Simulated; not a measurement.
# O8Fe4V2, PBE +U: a self-consistent calculation at fixed positions

Program: an electronic-structure code (development build), plane waves with its own PAW datasets. The cell is a known structure type with other elements put in, at an estimated volume. It was generated, and needn't be a real material.

## Input

Lengths are in Å, energies in eV and positions fractional. Keys for the starting density, mixing and convergence are left out.

```yaml
crystal:
  lattice:
    - [0.0, 4.28199158, 4.28199158]
    - [4.28199158, 0.0, 4.28199158]
    - [4.28199158, 4.28199158, 0.0]
  atoms:
    - { symbol: O, position: [0.2639, 0.2639, 0.2639] }
    - { symbol: O, position: [0.2917, 0.7361, 0.7361] }
    - { symbol: O, position: [0.2639, 0.2639, 0.7083] }
    - { symbol: O, position: [0.7361, 0.2917, 0.7361] }
    - { symbol: O, position: [0.7083, 0.2639, 0.2639] }
    - { symbol: O, position: [0.7361, 0.7361, 0.7361] }
    - { symbol: O, position: [0.2639, 0.7083, 0.2639] }
    - { symbol: O, position: [0.7361, 0.7361, 0.2917] }
    - { symbol: Fe, position: [0.5, 0.5, 0.5], spin: 4.0 }
    - { symbol: Fe, position: [0.0, 0.5, 0.5], spin: 4.0 }
    - { symbol: Fe, position: [0.5, 0.5, 0.0], spin: 4.0 }
    - { symbol: Fe, position: [0.5, 0.0, 0.5], spin: -4.0 }
    - { symbol: V, position: [0.125, 0.125, 0.125], spin: -2.0 }
    - { symbol: V, position: [0.875, 0.875, 0.875], spin: -2.0 }
kpoints:
  mp_grid: { grid: [4, 4, 4], shift: [0.0, 0.0, 0.0] }
magnetization:
  spin_polarized: true
scf:
  occupations: { method: fermi_dirac, width: 0.0177 }
hamiltonian:
  pseudopotentials: { kind: paw }
  xc: pbe
  hubbard:
    projectors: all-electron-ortho-atomic
    sites:
      - { species: Fe, l: d, u_eff: 6.36 }
      - { species: V, l: d, u_eff: 1.75 }
basis:
  ecutwfc: 420
```

## Result

- Free energy: -28274.2595 eV per cell, -2019.5900 eV per atom (its zero depends on the PAW datasets)
- Energy extrapolated to zero smearing: -28274.2595 eV per cell
- Valence electrons: 138
- k-points at the start of the run: 36 (the crystal's symmetry wasn't imposed)
- Spin: collinear
- Total spin moment of the cell: about 6.0 μB

Electrons near each atom are the smooth valence density's integral over a sphere (radii in Å: O 0.95, Fe 1.40, V 1.40). The spheres may overlap, only waves up to 11 Å⁻¹ are summed, and the values aren't ionic charges. The spin moments are the program's own, from other spheres that don't overlap.

| Atom | Electrons | Spin moment, μB |
|---|---|---|
| O 1 | 5.75 | 0.11 |
| O 2 | 5.75 | 0.11 |
| O 3 | 5.75 | 0.16 |
| O 4 | 5.75 | 0.18 |
| O 5 | 5.75 | 0.11 |
| O 6 | 5.75 | 0.11 |
| O 7 | 5.75 | 0.18 |
| O 8 | 5.75 | 0.16 |
| Fe 9 | 15.72 | 3.97 |
| Fe 10 | 15.72 | 3.97 |
| Fe 11 | 15.97 | 3.40 |
| Fe 12 | 15.96 | -3.34 |
| V 13 | 12.08 | -1.57 |
| V 14 | 12.08 | -1.57 |

Long-wave Fourier components of the smooth valence density, as its integral over the cell times exp(-iG·r), in electrons:

| h k l | d, Å | Re | Im |
|---|---|---|---|
| 0 0 1 | 4.944 | -18.0 | 0.00 |
| 0 1 0 | 4.944 | -18.0 | 0.00 |
| 1 0 0 | 4.944 | -18.3 | 0.00 |
| 1 1 1 | 4.944 | 18.3 | 0.00 |
| 0 1 1 | 4.282 | -0.47 | 0.00 |
| 0 1 -1 | 3.028 | 17.3 | 0.00 |
| 1 0 -1 | 3.028 | 17.6 | 0.00 |
| 1 1 2 | 3.028 | -17.6 | 0.00 |
| 1 2 1 | 3.028 | -17.6 | 0.00 |
| 1 -1 0 | 3.028 | 17.6 | 0.00 |
| 2 1 1 | 3.028 | -18.2 | 0.00 |
| 0 1 2 | 2.582 | -29.4 | 0.00 |
| 0 2 1 | 2.582 | -29.4 | 0.00 |
| 1 0 2 | 2.582 | -29.7 | 0.00 |

A later search on this cell and these settings reached a state 2.1 meV per atom lower, so the state above isn't the ground state.
